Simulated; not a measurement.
# CH4, a composed functional: a self-consistent calculation at fixed positions

Program: an electronic-structure code (development build), plane waves with its own PAW datasets. The system is an isolated atom, molecule or cluster in a periodic box.

## Input

Lengths are in Å, energies in eV and positions fractional. Keys for the starting density, mixing and convergence are left out.

```yaml
crystal:
  lattice:
    - [11.251736, 0.0, 0.0]
    - [0.0, 11.200377, 0.0]
    - [0.0, 0.0, 11.395035]
  atoms:
    - { symbol: C, position: [0.480854965, 0.518178039, 0.498379069] }
    - { symbol: H, position: [0.568698347, 0.56262291, 0.507799761] }
    - { symbol: H, position: [0.492681163, 0.433279383, 0.46612636] }
    - { symbol: H, position: [0.43205882, 0.566720617, 0.425877787] }
    - { symbol: H, position: [0.431301653, 0.517049074, 0.574122213] }
kpoints:
  mp_grid: { grid: [1, 1, 1], shift: [0.0, 0.0, 0.0] }
magnetization:
  spin_polarized: false
scf:
  occupations: { method: fixed }
  lower_state_search: "off"
hamiltonian:
  pseudopotentials: { kind: paw }
  xc: { exchange: { slater: 0.59, rpw86: 0.41 }, correlation: pbe }
basis:
  ecutwfc: 420
```

## Result

- Free energy: -307.0761 eV per cell, -61.4152 eV per atom (its zero depends on the PAW datasets)
- Valence electrons: 8
- k-points at the start of the run: 1
- Spin: not polarised

Electrons near each atom are the smooth valence density's integral over a sphere (radii in Å: C 1.06, H 0.66). The spheres may overlap, only waves up to 11 Å⁻¹ are summed, and the values aren't ionic charges.

| Atom | Electrons |
|---|---|
| C 1 | 4.67 |
| H 2 | 0.83 |
| H 3 | 0.94 |
| H 4 | 0.81 |
| H 5 | 0.94 |

Long-wave Fourier components of the smooth valence density, as its integral over the cell times exp(-iG·r), in electrons:

| h k l | d, Å | Re | Im |
|---|---|---|---|
| 0 0 1 | 11.395 | -7.51 | -0.19 |
| 1 0 0 | 11.252 | -7.44 | -0.91 |
| 0 1 0 | 11.200 | -7.45 | 0.92 |
| 1 0 1 | 8.006 | 6.96 | 0.99 |
| 1 0 -1 | 8.006 | 7.03 | 0.62 |
| 0 1 1 | 7.988 | 7.04 | -0.70 |
| 0 1 -1 | 7.988 | 6.97 | -0.99 |
| 1 1 0 | 7.938 | 7.03 | 0.05 |
| 1 -1 0 | 7.938 | 6.85 | 1.67 |
| 1 1 1 | 6.513 | -6.61 | -0.20 |
| 1 1 -1 | 6.513 | -6.60 | 0.18 |
| 1 -1 1 | 6.513 | -6.42 | -1.61 |
| 1 -1 -1 | 6.513 | -6.51 | -1.42 |
| 0 0 2 | 5.697 | 6.23 | 0.34 |

This state isn't known to be the ground state.
